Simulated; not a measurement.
# ScNi, r2SCAN: a self-consistent calculation at fixed positions

Program: an electronic-structure code (development build), plane waves with its own PAW datasets. The cell is a known structure type with other elements put in, at an estimated volume. It was generated, and needn't be a real material.

## Input

Lengths are in Å, energies in eV and positions fractional. Keys for the starting density, mixing and convergence are left out.

```yaml
crystal:
  lattice:
    - [3.102385, 0.0, 0.0]
    - [0.0, 3.102385, 0.0]
    - [0.0, 0.0, 3.102385]
  atoms:
    - { symbol: Sc, position: [0.5, 0.5, 0.5] }
    - { symbol: Ni, position: [0.0, 0.0, 0.0] }
kpoints:
  mp_grid: { grid: [6, 6, 6], shift: [0.5, 0.5, 0.5] }
magnetization:
  spin_polarized: false
scf:
  occupations: { method: fermi_dirac, width: 0.1168 }
  lower_state_search: "off"
hamiltonian:
  pseudopotentials: { kind: paw }
  xc: r2scan
basis:
  ecutwfc: 500
```

## Result

- Free energy: -7986.7906 eV per cell, -3993.3953 eV per atom (its zero depends on the PAW datasets)
- Energy extrapolated to zero smearing: -7986.7411 eV per cell
- Valence electrons: 29
- k-points at the start of the run: 10
- Spin: not polarised

Electrons near each atom are the smooth valence density's integral over a sphere (radii in Å: Sc 1.40, Ni 1.38). The spheres may overlap, only waves up to 11 Å⁻¹ are summed, and the values aren't ionic charges.

| Atom | Electrons |
|---|---|
| Sc 1 | 9.65 |
| Ni 2 | 17.82 |

Long-wave Fourier components of the smooth valence density, as its integral over the cell times exp(-iG·r), in electrons:

| h k l | d, Å | Re | Im |
|---|---|---|---|
| 0 0 1 | 3.102 | 7.40 | 0.00 |
| 0 1 0 | 3.102 | 7.40 | 0.00 |
| 1 0 0 | 3.102 | 7.40 | 0.00 |
| 0 1 1 | 2.194 | 15.8 | 0.00 |
| 0 1 -1 | 2.194 | 15.8 | 0.00 |
| 1 0 1 | 2.194 | 15.8 | 0.00 |
| 1 0 -1 | 2.194 | 15.8 | 0.00 |
| 1 1 0 | 2.194 | 15.8 | 0.00 |
| 1 -1 0 | 2.194 | 15.8 | 0.00 |
| 1 1 1 | 1.791 | 5.95 | 0.00 |
| 1 1 -1 | 1.791 | 5.95 | 0.00 |
| 1 -1 1 | 1.791 | 5.95 | 0.00 |
| 1 -1 -1 | 1.791 | 5.95 | 0.00 |
| 0 0 2 | 1.551 | 10.7 | 0.00 |

This state isn't known to be the ground state.
